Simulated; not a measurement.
# Ga2Mg2N2, HSE06: a self-consistent calculation at fixed positions

Program: an electronic-structure code (development build), plane waves with its own PAW datasets. The cell is a known structure type with other elements put in, at an estimated volume. It was generated, and needn't be a real material.

## Input

Lengths are in Å, energies in eV and positions fractional. Keys for the starting density, mixing and convergence are left out.

```yaml
crystal:
  lattice:
    - [3.320971, 0.0, 0.0]
    - [0.0, 3.320971, 0.0]
    - [0.0, 0.0, 7.030783]
  atoms:
    - { symbol: Ga, position: [0.0, 0.5, 0.0839] }
    - { symbol: Ga, position: [0.5, 0.0, 0.9161] }
    - { symbol: Mg, position: [0.0, 0.5, 0.6503] }
    - { symbol: Mg, position: [0.5, 0.0, 0.3497] }
    - { symbol: "N", position: [0.0, 0.5, 0.33] }
    - { symbol: "N", position: [0.5, 0.0, 0.67] }
kpoints:
  mp_grid: { grid: [3, 3, 2], shift: [0, 0, 0] }
magnetization:
  spin_polarized: false
scf:
  occupations: { method: fermi_dirac }
hamiltonian:
  pseudopotentials: { kind: paw }
  xc: hse06
total_charge: -2
basis:
  ecutwfc: 420
```

## Result

The hybrid ran on the mesh above. Its free energy and density were then corrected to a 5×5×3 mesh, by adding the change that a PBE run showed between the two meshes.

- Free energy: -12162.4865 eV per cell, -2027.0811 eV per atom (its zero depends on the PAW datasets)
- Valence electrons: 58
- k-points at the start of the run: 6
- Spin: not polarised

Electrons near each atom are the smooth valence density's integral over a sphere (radii in Å: Ga 1.40, Mg 1.40, N 1.02). The spheres may overlap, only waves up to 11 Å⁻¹ are summed, and the values aren't ionic charges.

| Atom | Electrons |
|---|---|
| Ga 1 | 13.09 |
| Ga 2 | 13.09 |
| Mg 3 | 9.29 |
| Mg 4 | 9.29 |
| N 5 | 5.12 |
| N 6 | 5.12 |

Long-wave Fourier components of the smooth valence density, as its integral over the cell times exp(-iG·r), in electrons:

| h k l | d, Å | Re | Im |
|---|---|---|---|
| 0 0 1 | 7.031 | 5.57 | 0.00 |
| 0 0 2 | 3.515 | 1.11 | 0.00 |
| 0 1 1 | 3.003 | 0.00 | 3.78 |
| 0 1 -1 | 3.003 | 0.00 | -3.78 |
| 1 0 1 | 3.003 | 0.00 | -3.78 |
| 1 0 -1 | 3.003 | 0.00 | 3.78 |
| 0 1 2 | 2.414 | 0.00 | 21.0 |
| 0 1 -2 | 2.414 | 0.00 | -21.0 |
| 1 0 2 | 2.414 | 0.00 | -21.0 |
| 1 0 -2 | 2.414 | 0.00 | 21.0 |
| 1 1 0 | 2.348 | -33.7 | 0.00 |
| 1 -1 0 | 2.348 | -33.7 | 0.00 |
| 0 0 3 | 2.344 | 17.5 | 0.00 |
| 1 1 1 | 2.227 | -3.42 | 0.00 |

This state isn't known to be the ground state.
